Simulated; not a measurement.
# Mn3Be, r2SCAN: a self-consistent calculation at fixed positions

Program: an electronic-structure code (development build), plane waves with its own PAW datasets. The cell is a known structure type with other elements put in, at an estimated volume. It was generated, and needn't be a real material.

## Input

Lengths are in Å, energies in eV and positions fractional. Keys for the starting density, mixing and convergence are left out.

```yaml
crystal:
  lattice:
    - [3.648142, 0.0, 0.0]
    - [0.0, 3.648142, 0.0]
    - [0.0, 0.0, 3.648142]
  atoms:
    - { symbol: Mn, position: [0.0, 0.5, 0.5] }
    - { symbol: Mn, position: [0.5, 0.0, 0.5] }
    - { symbol: Mn, position: [0.5, 0.5, 0.0] }
    - { symbol: Be, position: [0.0, 0.0, 0.0] }
kpoints:
  mp_grid: { grid: [5, 5, 5], shift: [0.5, 0.5, 0.5] }
magnetization:
  spin_polarized: false
scf:
  occupations: { method: fermi_dirac, width: 0.0439 }
  lower_state_search: "off"
hamiltonian:
  pseudopotentials: { kind: paw }
  xc: r2scan
basis:
  ecutwfc: 500
```

## Result

- Free energy: -11802.3403 eV per cell, -2950.5851 eV per atom (its zero depends on the PAW datasets)
- Energy extrapolated to zero smearing: -11802.3143 eV per cell
- Valence electrons: 47
- k-points at the start of the run: 10
- Spin: not polarised

Electrons near each atom are the smooth valence density's integral over a sphere (radii in Å: Mn 1.40, Be 1.31). The spheres may overlap, only waves up to 11 Å⁻¹ are summed, and the values aren't ionic charges.

| Atom | Electrons |
|---|---|
| Mn 1 | 14.66 |
| Mn 2 | 14.66 |
| Mn 3 | 14.66 |
| Be 4 | 1.98 |

Long-wave Fourier components of the smooth valence density, as its integral over the cell times exp(-iG·r), in electrons:

| h k l | d, Å | Re | Im |
|---|---|---|---|
| 0 0 1 | 3.648 | -10.7 | 0.00 |
| 0 1 0 | 3.648 | -10.7 | 0.00 |
| 1 0 0 | 3.648 | -10.7 | 0.00 |
| 0 1 1 | 2.580 | -8.99 | 0.00 |
| 0 1 -1 | 2.580 | -8.99 | 0.00 |
| 1 0 1 | 2.580 | -8.99 | 0.00 |
| 1 0 -1 | 2.580 | -8.99 | 0.00 |
| 1 1 0 | 2.580 | -8.99 | 0.00 |
| 1 -1 0 | 2.580 | -8.99 | 0.00 |
| 1 1 1 | 2.106 | 23.5 | 0.00 |
| 1 1 -1 | 2.106 | 23.5 | 0.00 |
| 1 -1 1 | 2.106 | 23.5 | 0.00 |
| 1 -1 -1 | 2.106 | 23.5 | 0.00 |
| 0 0 2 | 1.824 | 20.1 | 0.00 |

This state isn't known to be the ground state.
